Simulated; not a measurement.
# GdB2Co2, PBE +U: a self-consistent calculation at fixed positions

Program: an electronic-structure code (development build), plane waves with its own PAW datasets. The cell matches entry 1510993 of the Crystallography Open Database, at 1.044 times its volume per atom.

## Input

Lengths are in Å, energies in eV and positions fractional. Keys for the starting density, mixing and convergence are left out.

```yaml
crystal:
  lattice:
    - [-1.81256414, 1.81256414, 4.83959192]
    - [1.81256414, -1.81256414, 4.83959192]
    - [1.81256414, 1.81256414, -4.83959192]
  atoms:
    - { symbol: Gd, position: [0.0, 0.0, 0.0], spin: 7.0 }
    - { symbol: B, position: [0.375, 0.375, 0.0] }
    - { symbol: B, position: [0.625, 0.625, 0.0] }
    - { symbol: Co, position: [0.75, 0.25, 0.5], spin: -3.0 }
    - { symbol: Co, position: [0.25, 0.75, 0.5], spin: 3.0 }
kpoints:
  mp_grid: { grid: [5, 5, 7], shift: [0.5, 0.5, 0.5] }
magnetization:
  spin_polarized: true
scf:
  occupations: { method: methfessel_paxton, width: 0.0389 }
hamiltonian:
  pseudopotentials: { kind: paw }
  xc: pbe
  hubbard:
    projectors: all-electron-ortho-atomic
    sites:
      - { species: Co, l: d, u_eff: 4.41 }
      - { species: Gd, l: f, u_eff: 5.27 }
basis:
  ecutwfc: 420
```

## Result

- Free energy: -19891.5028 eV per cell, -3978.3006 eV per atom (its zero depends on the PAW datasets)
- Energy extrapolated to zero smearing: -19891.5029 eV per cell
- Valence electrons: 58
- k-points at the start of the run: 54
- Spin: collinear
- Total spin moment of the cell: about 7.3 μB

Electrons near each atom are the smooth valence density's integral over a sphere (radii in Å: Gd 1.40, B 1.15, Co 1.39). The spheres may overlap, only waves up to 11 Å⁻¹ are summed, and the values aren't ionic charges. The spin moments are the program's own, from other spheres that don't overlap.

| Atom | Electrons | Spin moment, μB |
|---|---|---|
| Gd 1 | 15.87 | 7.05 |
| B 2 | 2.72 | -0.01 |
| B 3 | 2.72 | -0.01 |
| Co 4 | 17.03 | -1.67 |
| Co 5 | 17.03 | 1.67 |

Long-wave Fourier components of the smooth valence density, as its integral over the cell times exp(-iG·r), in electrons:

| h k l | d, Å | Re | Im |
|---|---|---|---|
| 1 1 -1 | 4.840 | -15.8 | 0.00 |
| 0 1 0 | 3.395 | 9.19 | 0.00 |
| 0 1 -1 | 3.395 | 9.18 | 0.00 |
| 1 0 0 | 3.395 | 9.19 | 0.00 |
| 1 0 -1 | 3.395 | 9.18 | 0.00 |
| 0 0 1 | 2.563 | -12.0 | 0.00 |
| 1 -1 0 | 2.563 | -12.0 | 0.00 |
| 2 2 -2 | 2.420 | 28.6 | 0.00 |
| 2 1 -2 | 2.410 | 9.53 | -0.01 |
| 1 2 -2 | 2.410 | 9.53 | 0.01 |
| 1 2 -1 | 2.410 | 9.54 | -0.01 |
| 2 1 -1 | 2.410 | 9.54 | 0.01 |
| 0 2 -1 | 2.265 | 28.8 | 0.00 |
| 1 1 0 | 2.265 | 28.8 | 0.00 |

This state isn't known to be the ground state.
